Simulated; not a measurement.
# Br6La2, PBE: a self-consistent calculation at fixed positions

Program: an electronic-structure code (development build), plane waves with its own PAW datasets. The cell is a known structure type with other elements put in, then strained and with its atoms displaced. It was generated, and needn't be a real material.

## Input

Lengths are in Å, energies in eV and positions fractional. Keys for the starting density, mixing and convergence are left out.

```yaml
crystal:
  lattice:
    - [4.06461, 0.015537, 0.030593]
    - [2.008253, -6.394306, 0.030516]
    - [-0.0682, 0.021917, -9.196903]
  atoms:
    - { symbol: Br, position: [0.637369, 0.782295, 0.744418] }
    - { symbol: Br, position: [0.457829, 0.178332, 0.265236] }
    - { symbol: Br, position: [0.22759, 0.673244, 0.43357] }
    - { symbol: Br, position: [0.848816, 0.270774, 0.938797] }
    - { symbol: Br, position: [0.872536, 0.301638, 0.577257] }
    - { symbol: Br, position: [0.201412, 0.721967, 0.045994] }
    - { symbol: La, position: [0.167169, 0.504601, 0.804444] }
    - { symbol: La, position: [0.830213, 0.434222, 0.23879] }
kpoints:
  mp_grid: { grid: [5, 3, 2], shift: [0.0, 0.5, 0.5] }
magnetization:
  spin_polarized: false
scf:
  occupations: { method: fermi_dirac }
  lower_state_search: "off"
hamiltonian:
  pseudopotentials: { kind: paw }
  xc: pbe
basis:
  ecutwfc: 420
```

## Result

- Free energy: -29211.9918 eV per cell, -3651.4990 eV per atom (its zero depends on the PAW datasets)
- Energy extrapolated to zero smearing: -29211.9918 eV per cell
- Valence electrons: 64
- k-points at the start of the run: 15
- Spin: not polarised

Electrons near each atom are the smooth valence density's integral over a sphere (radii in Å: Br 1.40, La 1.40). The spheres may overlap, only waves up to 11 Å⁻¹ are summed, and the values aren't ionic charges.

| Atom | Electrons |
|---|---|
| Br 1 | 6.28 |
| Br 2 | 6.28 |
| Br 3 | 6.09 |
| Br 4 | 6.26 |
| Br 5 | 6.13 |
| Br 6 | 6.19 |
| La 7 | 8.47 |
| La 8 | 8.28 |

Long-wave Fourier components of the smooth valence density, as its integral over the cell times exp(-iG·r), in electrons:

| h k l | d, Å | Re | Im |
|---|---|---|---|
| 0 0 1 | 9.196 | 3.45 | 0.52 |
| 0 1 0 | 6.402 | -18.7 | -2.98 |
| 0 1 -1 | 5.266 | 4.35 | 1.71 |
| 0 1 1 | 5.242 | -6.43 | -0.78 |
| 0 0 2 | 4.598 | -7.83 | 4.23 |
| 1 0 0 | 3.882 | 6.13 | 0.35 |
| 1 1 0 | 3.865 | 2.40 | -1.64 |
| 0 1 -2 | 3.743 | 4.37 | 5.26 |
| 0 1 2 | 3.726 | 3.30 | -0.53 |
| 1 0 -1 | 3.593 | 1.98 | -3.53 |
| 1 1 -1 | 3.583 | 1.62 | 4.41 |
| 1 0 1 | 3.560 | 1.53 | 1.94 |
| 1 1 1 | 3.543 | 0.16 | -1.90 |
| 0 2 0 | 3.201 | -7.92 | 0.85 |

This state isn't known to be the ground state.
